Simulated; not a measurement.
# Ce4O4I3, r2SCAN: a self-consistent calculation at fixed positions

Program: an electronic-structure code (development build), plane waves with its own PAW datasets. The cell is a crystal's, with a point defect. It was generated, and needn't be a real material.

## Input

Lengths are in Å, energies in eV and positions fractional. Keys for the starting density, mixing and convergence are left out.

```yaml
crystal:
  lattice:
    - [8.072849, 0.094128, 0.100827]
    - [0.047064, 3.987712, -0.098989]
    - [0.111022, -0.217995, 9.013189]
  atoms:
    - { symbol: Ce, position: [0.977279, 0.510701, 0.141452] }
    - { symbol: Ce, position: [0.493817, 0.501111, 0.145357] }
    - { symbol: Ce, position: [0.249604, 0.010909, 0.856559] }
    - { symbol: Ce, position: [0.736974, 0.013522, 0.869138] }
    - { symbol: O, position: [0.996334, 0.008084, 0.006545] }
    - { symbol: O, position: [0.507444, 0.00367, 0.012227] }
    - { symbol: O, position: [0.237775, 0.493593, 0.002801] }
    - { symbol: O, position: [0.750957, 0.498939, 0.996309] }
    - { symbol: I, position: [0.999412, 0.548393, 0.67251] }
    - { symbol: I, position: [0.493169, 0.486253, 0.652423] }
    - { symbol: I, position: [0.742834, 0.979962, 0.322756] }
kpoints:
  mp_grid: { grid: [3, 5, 2], shift: [0.0, 0.0, 0.0] }
magnetization:
  spin_polarized: false
scf:
  occupations: { method: fermi_dirac }
  lower_state_search: standard
hamiltonian:
  pseudopotentials: { kind: paw }
  xc: r2scan
total_charge: -1
basis:
  ecutwfc: 500
```

## Result

- Free energy: -51225.9535 eV per cell, -4656.9049 eV per atom (its zero depends on the PAW datasets)
- Energy extrapolated to zero smearing: -51225.5082 eV per cell
- Valence electrons: 124
- k-points at the start of the run: 16
- Spin: not polarised

Electrons near each atom are the smooth valence density's integral over a sphere (radii in Å: Ce 1.40, O 0.95, I 1.40). The spheres may overlap, only waves up to 11 Å⁻¹ are summed, and the values aren't ionic charges.

| Atom | Electrons |
|---|---|
| Ce 1 | 9.46 |
| Ce 2 | 9.41 |
| Ce 3 | 9.39 |
| Ce 4 | 9.51 |
| O 5 | 5.74 |
| O 6 | 5.77 |
| O 7 | 5.72 |
| O 8 | 5.79 |
| I 9 | 15.23 |
| I 10 | 15.20 |
| I 11 | 15.26 |

Long-wave Fourier components of the smooth valence density, as its integral over the cell times exp(-iG·r), in electrons:

| h k l | d, Å | Re | Im |
|---|---|---|---|
| 0 0 1 | 9.003 | 26.7 | 11.5 |
| 1 0 0 | 8.069 | -1.08 | 16.4 |
| 1 0 1 | 6.087 | 16.6 | -3.14 |
| 1 0 -1 | 5.934 | -12.5 | -5.97 |
| 0 0 2 | 4.501 | -4.22 | -13.9 |
| 2 0 0 | 4.035 | 12.2 | 0.34 |
| 0 1 0 | 3.983 | -11.8 | 3.05 |
| 1 0 2 | 3.975 | -11.6 | -5.33 |
| 1 0 -2 | 3.889 | 8.35 | -6.81 |
| 2 0 1 | 3.718 | -7.02 | 11.1 |
| 0 1 -1 | 3.711 | 7.15 | 9.40 |
| 2 0 -1 | 3.647 | -8.03 | -12.0 |
| 1 1 0 | 3.607 | -2.54 | 16.3 |
| 0 1 1 | 3.578 | 7.06 | -14.8 |

This state isn't known to be the ground state.
